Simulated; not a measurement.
# Se2CrCu, HSE06: a self-consistent calculation at fixed positions

Program: an electronic-structure code (development build), plane waves with its own PAW datasets. The cell is strained, with displaced atoms. It was generated, and needn't be a real material.

## Input

Lengths are in Å, energies in eV and positions fractional. Keys for the starting density, mixing and convergence are left out.

```yaml
crystal:
  lattice:
    - [3.680591, 0.158863, -0.020194]
    - [-1.702716, 3.243133, 0.096732]
    - [-1.829905, 1.203799, 6.30495]
  atoms:
    - { symbol: Se, position: [0.271398, 0.743863, 0.784621] }
    - { symbol: Cr, position: [0.993845, 0.99384, 0.99678], spin: 3.0 }
    - { symbol: Cu, position: [0.143291, 0.84537, 0.433285], spin: 1.0 }
    - { symbol: Se, position: [0.743838, 0.272742, 0.209142] }
kpoints:
  mp_grid: { grid: [3, 3, 2], shift: [0, 0, 0] }
magnetization:
  spin_polarized: true
scf:
  occupations: { method: gaussian, width: 0.0192 }
hamiltonian:
  pseudopotentials: { kind: paw }
  xc: hse06
basis:
  ecutwfc: 420
```

## Result

The hybrid ran on the mesh above. Its free energy and density were then corrected to a 6×6×3 mesh, by adding the change that a PBE run showed between the two meshes.

- Free energy: -20944.1916 eV per cell, -5236.0479 eV per atom (its zero depends on the PAW datasets)
- Valence electrons: 65
- k-points at the start of the run: 10
- Spin: collinear
- Total spin moment of the cell: about 3.0 μB

Electrons near each atom are the smooth valence density's integral over a sphere (radii in Å: Se 1.40, Cr 1.40, Cu 1.40). The spheres may overlap, only waves up to 11 Å⁻¹ are summed, and the values aren't ionic charges. The spin moments are the program's own, from other spheres that don't overlap.

| Atom | Electrons | Spin moment, μB |
|---|---|---|
| Se 1 | 15.28 | -0.12 |
| Cr 2 | 13.27 | 3.00 |
| Cu 3 | 18.65 | -0.01 |
| Se 4 | 15.27 | -0.09 |

Long-wave Fourier components of the smooth valence density, as its integral over the cell times exp(-iG·r), in electrons:

| h k l | d, Å | Re | Im |
|---|---|---|---|
| 0 0 1 | 6.259 | 3.10 | -6.77 |
| 1 0 0 | 3.289 | 17.3 | -11.4 |
| 0 1 0 | 3.229 | 16.2 | 12.9 |
| 0 1 1 | 3.176 | -15.4 | -13.4 |
| 0 0 2 | 3.129 | -0.34 | 10.7 |
| 1 0 -1 | 3.126 | -16.2 | 16.1 |
| 1 -1 -1 | 3.078 | 17.9 | 10.9 |
| 1 -1 0 | 2.911 | -16.1 | -13.9 |
| 1 0 1 | 2.736 | 15.7 | 6.45 |
| 0 1 -1 | 2.638 | 15.6 | -8.37 |
| 1 -1 -2 | 2.633 | 15.0 | -6.75 |
| 0 1 2 | 2.553 | -2.19 | 13.9 |
| 1 0 -2 | 2.475 | -1.27 | -12.4 |
| 1 -1 1 | 2.348 | -1.08 | 12.7 |

This state isn't known to be the ground state.
